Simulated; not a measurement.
# GdAs, BLYP: a self-consistent calculation at fixed positions

Program: an electronic-structure code (development build), plane waves with its own PAW datasets. The cell is a known structure type with other elements put in, at an estimated volume. It was generated, and needn't be a real material.

## Input

Lengths are in Å, energies in eV and positions fractional. Keys for the starting density, mixing and convergence are left out.

```yaml
crystal:
  lattice:
    - [0.0, 2.960026, 2.960026]
    - [2.960026, 0.0, 2.960026]
    - [2.960026, 2.960026, 0.0]
  atoms:
    - { symbol: Gd, position: [0.0, 0.0, 0.0] }
    - { symbol: As, position: [0.5, 0.5, 0.5] }
kpoints:
  mp_grid: { grid: [5, 5, 5], shift: [0.0, 0.0, 0.0] }
magnetization:
  spin_polarized: false
scf:
  occupations: { method: fermi_dirac }
  lower_state_search: "off"
hamiltonian:
  pseudopotentials: { kind: paw }
  xc: blyp
basis:
  ecutwfc: 420
```

## Result

- Free energy: -14216.1811 eV per cell, -7108.0905 eV per atom (its zero depends on the PAW datasets)
- Energy extrapolated to zero smearing: -14215.7573 eV per cell
- Valence electrons: 33
- k-points at the start of the run: 10
- Spin: not polarised

Electrons near each atom are the smooth valence density's integral over a sphere (radii in Å: Gd 1.40, As 1.40). The spheres may overlap, only waves up to 11 Å⁻¹ are summed, and the values aren't ionic charges.

| Atom | Electrons |
|---|---|
| Gd 1 | 15.81 |
| As 2 | 14.24 |

Long-wave Fourier components of the smooth valence density, as its integral over the cell times exp(-iG·r), in electrons:

| h k l | d, Å | Re | Im |
|---|---|---|---|
| 0 0 1 | 3.418 | 0.63 | 0.00 |
| 0 1 0 | 3.418 | 0.63 | 0.00 |
| 1 0 0 | 3.418 | 0.63 | 0.00 |
| 1 1 1 | 3.418 | 0.63 | 0.00 |
| 0 1 1 | 2.960 | 20.5 | 0.00 |
| 1 0 1 | 2.960 | 20.5 | 0.00 |
| 1 1 0 | 2.960 | 20.5 | 0.00 |
| 0 1 -1 | 2.093 | 14.5 | 0.00 |
| 1 0 -1 | 2.093 | 14.5 | 0.00 |
| 1 1 2 | 2.093 | 14.5 | 0.00 |
| 1 2 1 | 2.093 | 14.5 | 0.00 |
| 1 -1 0 | 2.093 | 14.5 | 0.00 |
| 2 1 1 | 2.093 | 14.5 | 0.00 |
| 0 1 2 | 1.785 | -0.81 | 0.00 |

A later search on this cell and these settings reached a state 73 meV per atom lower, so the state above isn't the ground state.
